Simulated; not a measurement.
# CaSi2Ni2, HSE06: a self-consistent calculation at fixed positions

Program: an electronic-structure code (development build), plane waves with its own PAW datasets. The cell is a known structure type with other elements put in, at an estimated volume. It was generated, and needn't be a real material.

## Input

Lengths are in Å, energies in eV and positions fractional. Keys for the starting density, mixing and convergence are left out.

```yaml
crystal:
  lattice:
    - [0.0, 3.87144, 0.0]
    - [3.87144, 0.0, 0.0]
    - [1.93572, 1.93572, -4.996738]
  atoms:
    - { symbol: Ca, position: [0.0, 0.0, 0.0] }
    - { symbol: Si, position: [0.38, 0.38, 0.24] }
    - { symbol: Si, position: [0.62, 0.62, 0.76] }
    - { symbol: Ni, position: [0.75, 0.25, 0.5] }
    - { symbol: Ni, position: [0.25, 0.75, 0.5] }
kpoints:
  mp_grid: { grid: [3, 3, 2], shift: [0, 0, 0] }
magnetization:
  spin_polarized: false
scf:
  occupations: { method: fermi_dirac, width: 0.0518 }
hamiltonian:
  pseudopotentials: { kind: paw }
  xc: hse06
basis:
  ecutwfc: 420
```

## Result

The hybrid ran on the mesh above. Its free energy and density were then corrected to a 5×5×4 mesh, by adding the change that a PBE run showed between the two meshes.

- Free energy: -14768.4371 eV per cell, -2953.6874 eV per atom (its zero depends on the PAW datasets)
- Valence electrons: 54
- k-points at the start of the run: 8
- Spin: not polarised

Electrons near each atom are the smooth valence density's integral over a sphere (radii in Å: Ca 1.40, Si 1.40, Ni 1.38). The spheres may overlap, only waves up to 11 Å⁻¹ are summed, and the values aren't ionic charges.

| Atom | Electrons |
|---|---|
| Ca 1 | 8.59 |
| Si 2 | 3.66 |
| Si 3 | 3.66 |
| Ni 4 | 17.99 |
| Ni 5 | 17.99 |

Long-wave Fourier components of the smooth valence density, as its integral over the cell times exp(-iG·r), in electrons:

| h k l | d, Å | Re | Im |
|---|---|---|---|
| 0 0 1 | 4.997 | -24.3 | 0.00 |
| 0 1 0 | 3.610 | 4.07 | 0.00 |
| 0 1 1 | 3.610 | 4.07 | 0.00 |
| 1 0 0 | 3.610 | 4.07 | 0.00 |
| 1 0 1 | 3.610 | 4.07 | 0.00 |
| 1 1 1 | 2.737 | -19.4 | 0.00 |
| 1 -1 0 | 2.737 | -19.4 | 0.00 |
| 0 1 2 | 2.525 | 5.45 | 0.00 |
| 0 1 -1 | 2.525 | 5.45 | 0.00 |
| 1 0 2 | 2.525 | 5.45 | 0.00 |
| 1 0 -1 | 2.525 | 5.45 | 0.00 |
| 0 0 2 | 2.498 | 28.3 | 0.00 |
| 1 1 0 | 2.401 | 28.6 | 0.00 |
| 1 1 2 | 2.401 | 28.6 | 0.00 |

This state isn't known to be the ground state.
